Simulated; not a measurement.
# TeLiS3Cu3Ba2H2Si2Bi2, r2SCAN: a self-consistent calculation at fixed positions

Program: an electronic-structure code (development build), plane waves with its own PAW datasets. The cell is a stack of two films. It was generated, and needn't be a real material.

## Input

Lengths are in Å, energies in eV and positions fractional. Keys for the starting density, mixing and convergence are left out.

```yaml
crystal:
  lattice:
    - [4.990747, -0.096681, -0.172014]
    - [0.160754, 5.311825, 0.004422]
    - [-0.469925, 0.033819, 13.877171]
  atoms:
    - { symbol: Te, position: [0.139692, 0.033635, 0.152473] }
    - { symbol: Li, position: [0.518601, 0.383566, 0.28954] }
    - { symbol: S, position: [0.868669, 0.222511, 0.047943] }
    - { symbol: S, position: [0.897884, 0.770965, 0.246747] }
    - { symbol: S, position: [0.350185, 0.743253, 0.045815] }
    - { symbol: Cu, position: [0.714138, 0.0372, 0.369879] }
    - { symbol: Cu, position: [0.692804, 0.567805, 0.131363] }
    - { symbol: Cu, position: [0.140339, 0.609291, 0.371615] }
    - { symbol: Ba, position: [0.585495, 0.695879, 0.584177] }
    - { symbol: Ba, position: [0.085079, 0.701394, 0.865682] }
    - { symbol: H, position: [0.121102, 0.557159, 0.494908] }
    - { symbol: H, position: [0.610842, 0.544321, 0.770063] }
    - { symbol: Si, position: [0.108708, 0.139302, 0.678274] }
    - { symbol: Si, position: [0.609732, 0.132284, 0.954431] }
    - { symbol: Bi, position: [0.104384, 0.22261, 0.495562] }
    - { symbol: Bi, position: [0.617254, 0.254463, 0.769997] }
kpoints:
  mp_grid: { grid: [4, 4, 2], shift: [0.5, 0.0, 0.0] }
magnetization:
  spin_polarized: false
scf:
  occupations: { method: fermi_dirac }
  lower_state_search: "off"
hamiltonian:
  pseudopotentials: { kind: paw }
  xc: r2scan
basis:
  ecutwfc: 500
```

## Result

- Free energy: -67866.3552 eV per cell, -4241.6472 eV per atom (its zero depends on the PAW datasets)
- Energy extrapolated to zero smearing: -67866.2491 eV per cell
- Valence electrons: 154
- k-points at the start of the run: 16
- Spin: not polarised

Electrons near each atom are the smooth valence density's integral over a sphere (radii in Å: Te 1.40, Li 1.40, S 1.32, Cu 1.40, Ba 1.40, H 0.66, Si 1.40, Bi 1.40). The spheres may overlap, only waves up to 11 Å⁻¹ are summed, and the values aren't ionic charges.

| Atom | Electrons |
|---|---|
| Te 1 | 14.41 |
| Li 2 | 2.61 |
| S 3 | 6.01 |
| S 4 | 5.63 |
| S 5 | 5.48 |
| Cu 6 | 18.29 |
| Cu 7 | 18.78 |
| Cu 8 | 18.54 |
| Ba 9 | 7.34 |
| Ba 10 | 7.38 |
| H 11 | 0.71 |
| H 12 | 0.81 |
| Si 13 | 3.16 |
| Si 14 | 3.87 |
| Bi 15 | 13.04 |
| Bi 16 | 13.19 |

Long-wave Fourier components of the smooth valence density, as its integral over the cell times exp(-iG·r), in electrons:

| h k l | d, Å | Re | Im |
|---|---|---|---|
| 0 0 1 | 13.853 | -7.09 | -34.4 |
| 0 0 2 | 6.926 | -2.90 | 4.56 |
| 0 1 0 | 5.314 | -0.66 | -0.15 |
| 1 0 0 | 4.983 | 11.3 | 12.8 |
| 0 1 1 | 4.966 | 12.0 | 4.66 |
| 0 1 -1 | 4.957 | -21.0 | 8.75 |
| 1 0 -1 | 4.794 | -11.2 | 23.7 |
| 0 0 3 | 4.618 | -9.91 | -37.6 |
| 1 0 1 | 4.590 | -6.02 | -6.56 |
| 0 1 2 | 4.222 | 0.51 | 4.93 |
| 0 1 -2 | 4.210 | -0.80 | -6.70 |
| 1 0 -2 | 4.183 | 3.15 | -21.1 |
| 1 0 2 | 3.920 | 13.4 | -3.27 |
| 1 1 0 | 3.655 | 12.1 | 5.13 |

This state isn't known to be the ground state.
